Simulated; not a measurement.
# Nd2Ni2Zn10, a composed functional +U: a self-consistent calculation at fixed positions

Program: an electronic-structure code (development build), plane waves with its own PAW datasets. The cell is disordered. It was generated, and needn't be a real material.

## Input

Lengths are in Å, energies in eV and positions fractional. Keys for the starting density, mixing and convergence are left out.

```yaml
crystal:
  lattice:
    - [6.616166, -0.341144, 1.063879]
    - [-1.110153, 7.155443, 1.163824]
    - [-0.857702, -1.272637, 6.182411]
  atoms:
    - { symbol: Nd, position: [0.113572, 0.032327, 0.308832] }
    - { symbol: Nd, position: [0.657011, 0.791594, 0.007192] }
    - { symbol: Ni, position: [0.021421, 0.059764, 0.793402] }
    - { symbol: Ni, position: [0.625545, 0.550397, 0.409858] }
    - { symbol: Zn, position: [0.987753, 0.612957, 0.231408] }
    - { symbol: Zn, position: [0.929153, 0.719153, 0.622948] }
    - { symbol: Zn, position: [0.894304, 0.355045, 0.950432] }
    - { symbol: Zn, position: [0.397774, 0.093602, 0.915921] }
    - { symbol: Zn, position: [0.320504, 0.4885, 0.815521] }
    - { symbol: Zn, position: [0.644797, 0.27032, 0.642948] }
    - { symbol: Zn, position: [0.292415, 0.440885, 0.22064] }
    - { symbol: Zn, position: [0.028914, 0.389396, 0.55155] }
    - { symbol: Zn, position: [0.317918, 0.813312, 0.647247] }
    - { symbol: Zn, position: [0.662208, 0.949585, 0.466413] }
kpoints:
  mp_grid: { grid: [3, 3, 3], shift: [0.0, 0.5, 0.5] }
magnetization:
  spin_polarized: false
scf:
  occupations: { method: fermi_dirac }
hamiltonian:
  pseudopotentials: { kind: paw }
  xc: { exchange: { rpw86: 0.34, slater: 0.66 }, correlation: pbe }
  hubbard:
    projectors: all-electron-ortho-atomic
    sites:
      - { species: Nd, l: f, u_eff: 4.49 }
      - { species: Ni, l: d, u_eff: 5.23 }
basis:
  ecutwfc: 420
```

## Result

- Free energy: -58508.8766 eV per cell, -4179.2055 eV per atom (its zero depends on the PAW datasets)
- Energy extrapolated to zero smearing: -58508.6800 eV per cell
- Valence electrons: 184
- k-points at the start of the run: 14
- Spin: not polarised

Electrons near each atom are the smooth valence density's integral over a sphere (radii in Å: Nd 1.40, Ni 1.38, Zn 1.40). The spheres may overlap, only waves up to 11 Å⁻¹ are summed, and the values aren't ionic charges.

| Atom | Electrons |
|---|---|
| Nd 1 | 11.50 |
| Nd 2 | 11.49 |
| Ni 3 | 17.39 |
| Ni 4 | 17.39 |
| Zn 5 | 11.25 |
| Zn 6 | 11.25 |
| Zn 7 | 11.07 |
| Zn 8 | 11.14 |
| Zn 9 | 11.10 |
| Zn 10 | 11.16 |
| Zn 11 | 11.15 |
| Zn 12 | 11.22 |
| Zn 13 | 11.18 |
| Zn 14 | 11.12 |

Eigenvalues of the Hubbard occupation matrices (for one spin):

- Nd 1 4f: 0.00 0.00 0.00 0.00 0.01 0.73 0.98
- Nd 2 4f: 0.00 0.00 0.00 0.00 0.00 0.73 0.98
- Ni 3 3d: 0.91 0.91 0.92 0.93 0.94
- Ni 4 3d: 0.90 0.91 0.93 0.94 0.95

Long-wave Fourier components of the smooth valence density, as its integral over the cell times exp(-iG·r), in electrons:

| h k l | d, Å | Re | Im |
|---|---|---|---|
| 0 1 0 | 7.222 | -10.3 | 2.10 |
| 1 0 0 | 6.605 | 14.1 | 3.14 |
| 0 0 1 | 6.366 | -17.2 | 19.4 |
| 1 -1 0 | 5.358 | 12.6 | 2.95 |
| 0 1 -1 | 4.812 | -3.63 | -31.5 |
| 0 1 1 | 4.740 | 20.3 | 8.01 |
| 1 0 1 | 4.650 | 4.65 | -9.59 |
| 1 0 -1 | 4.521 | -2.90 | -17.8 |
| 1 1 0 | 4.501 | -4.62 | -10.4 |
| 1 -1 1 | 4.170 | -0.41 | -4.41 |
| 1 -1 -1 | 4.032 | 5.06 | 20.1 |
| 1 1 1 | 3.692 | -6.77 | 17.7 |
| 1 1 -1 | 3.659 | -12.2 | -18.0 |
| 0 2 0 | 3.611 | 26.8 | 0.81 |

This state isn't known to be the ground state.
